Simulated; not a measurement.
# Mn2O4, r2SCAN +U: a self-consistent calculation at fixed positions

Program: an electronic-structure code (development build), plane waves with its own PAW datasets. The cell is a known structure type with other elements put in, at an estimated volume. It was generated, and needn't be a real material.

## Input

Lengths are in Å, energies in eV and positions fractional. Keys for the starting density, mixing and convergence are left out.

```yaml
crystal:
  lattice:
    - [4.40955811, 0.0, 0.0]
    - [0.0, 4.40955811, 0.0]
    - [0.0, 0.0, 2.89863042]
  atoms:
    - { symbol: Mn, position: [0.0, 0.0, 0.0], spin: 3.0 }
    - { symbol: Mn, position: [0.5, 0.5, 0.5], spin: -3.0 }
    - { symbol: O, position: [0.304, 0.304, 0.0] }
    - { symbol: O, position: [0.696, 0.696, 0.0] }
    - { symbol: O, position: [0.804, 0.196, 0.5] }
    - { symbol: O, position: [0.196, 0.804, 0.5] }
kpoints:
  mp_grid: { grid: [4, 4, 6], shift: [0.5, 0.5, 0.0] }
magnetization:
  spin_polarized: true
scf:
  occupations: { method: fermi_dirac }
hamiltonian:
  pseudopotentials: { kind: paw }
  xc: r2scan
  hubbard:
    projectors: all-electron-ortho-atomic
    sites: [{ species: Mn, l: d, u_eff: 2.52 }]
basis:
  ecutwfc: 500
```

## Result

- Free energy: -10080.6069 eV per cell, -1680.1011 eV per atom (its zero depends on the PAW datasets)
- Energy extrapolated to zero smearing: -10080.6063 eV per cell
- Valence electrons: 54
- k-points at the start of the run: 24
- Spin: collinear
- Total spin moment of the cell: about 0.0 μB

Electrons near each atom are the smooth valence density's integral over a sphere (radii in Å: Mn 1.40, O 0.95). The spheres may overlap, only waves up to 11 Å⁻¹ are summed, and the values aren't ionic charges. The spin moments are the program's own, from other spheres that don't overlap.

| Atom | Electrons | Spin moment, μB |
|---|---|---|
| Mn 1 | 15.73 | 2.60 |
| Mn 2 | 15.73 | -2.61 |
| O 3 | 5.78 | -0.01 |
| O 4 | 5.78 | -0.01 |
| O 5 | 5.78 | 0.01 |
| O 6 | 5.78 | 0.01 |

Long-wave Fourier components of the smooth valence density, as its integral over the cell times exp(-iG·r), in electrons:

| h k l | d, Å | Re | Im |
|---|---|---|---|
| 1 1 0 | 3.118 | 22.6 | 0.00 |
| 1 -1 0 | 3.118 | 22.6 | 0.00 |
| 0 1 1 | 2.422 | 12.5 | 0.00 |
| 0 1 -1 | 2.422 | 12.5 | 0.00 |
| 1 0 1 | 2.422 | 12.5 | 0.00 |
| 1 0 -1 | 2.422 | 12.5 | 0.00 |
| 0 2 0 | 2.205 | 5.68 | 0.00 |
| 2 0 0 | 2.205 | 5.68 | 0.00 |
| 1 1 1 | 2.123 | -11.7 | 0.00 |
| 1 1 -1 | 2.123 | -11.7 | 0.00 |
| 1 -1 1 | 2.123 | 11.7 | 0.00 |
| 1 -1 -1 | 2.123 | 11.7 | 0.00 |
| 1 2 0 | 1.972 | 7.09 | 0.00 |
| 1 -2 0 | 1.972 | -7.09 | 0.00 |

This state isn't known to be the ground state.
